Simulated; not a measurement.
# Zr2O2P2, r2SCAN: a self-consistent calculation at fixed positions

Program: an electronic-structure code (development build), plane waves with its own PAW datasets. The cell is a known structure type with other elements put in, at an estimated volume. It was generated, and needn't be a real material.

## Input

Lengths are in Å, energies in eV and positions fractional. Keys for the starting density, mixing and convergence are left out.

```yaml
crystal:
  lattice:
    - [3.524983, 0.0, 0.0]
    - [0.0, 3.245739, 0.0]
    - [0.0, 0.0, 7.93889]
  atoms:
    - { symbol: Zr, position: [0.25, 0.75, 0.1108] }
    - { symbol: Zr, position: [0.75, 0.25, 0.8892] }
    - { symbol: O, position: [0.25, 0.25, 0.945] }
    - { symbol: O, position: [0.75, 0.75, 0.055] }
    - { symbol: P, position: [0.25, 0.25, 0.328] }
    - { symbol: P, position: [0.75, 0.75, 0.672] }
kpoints:
  mp_grid: { grid: [5, 6, 3], shift: [0.0, 0.0, 0.0] }
magnetization:
  spin_polarized: false
scf:
  occupations: { method: fermi_dirac }
  lower_state_search: "off"
hamiltonian:
  pseudopotentials: { kind: paw }
  xc: r2scan
basis:
  ecutwfc: 500
```

## Result

- Free energy: -11043.5521 eV per cell, -1840.5920 eV per atom (its zero depends on the PAW datasets)
- Energy extrapolated to zero smearing: -11043.4900 eV per cell
- Valence electrons: 46
- k-points at the start of the run: 24
- Spin: not polarised

Electrons near each atom are the smooth valence density's integral over a sphere (radii in Å: Zr 1.40, O 0.95, P 1.39). The spheres may overlap, only waves up to 11 Å⁻¹ are summed, and the values aren't ionic charges.

| Atom | Electrons |
|---|---|
| Zr 1 | 11.64 |
| Zr 2 | 11.64 |
| O 3 | 6.20 |
| O 4 | 6.20 |
| P 5 | 4.54 |
| P 6 | 4.54 |

Long-wave Fourier components of the smooth valence density, as its integral over the cell times exp(-iG·r), in electrons:

| h k l | d, Å | Re | Im |
|---|---|---|---|
| 0 0 1 | 7.939 | 22.9 | 0.00 |
| 0 0 2 | 3.969 | 7.23 | 0.00 |
| 1 0 1 | 3.222 | -8.86 | 0.00 |
| 1 0 -1 | 3.222 | 8.86 | 0.00 |
| 0 1 1 | 3.004 | 7.44 | 0.00 |
| 0 1 -1 | 3.004 | -7.44 | 0.00 |
| 0 0 3 | 2.646 | 1.55 | 0.00 |
| 1 0 2 | 2.636 | -2.89 | 0.00 |
| 1 0 -2 | 2.636 | 2.89 | 0.00 |
| 0 1 2 | 2.513 | 16.0 | 0.00 |
| 0 1 -2 | 2.513 | -16.0 | 0.00 |
| 1 1 0 | 2.388 | -0.63 | 0.00 |
| 1 -1 0 | 2.388 | 0.63 | 0.00 |
| 1 1 1 | 2.287 | 0.03 | 0.00 |

This state isn't known to be the ground state.
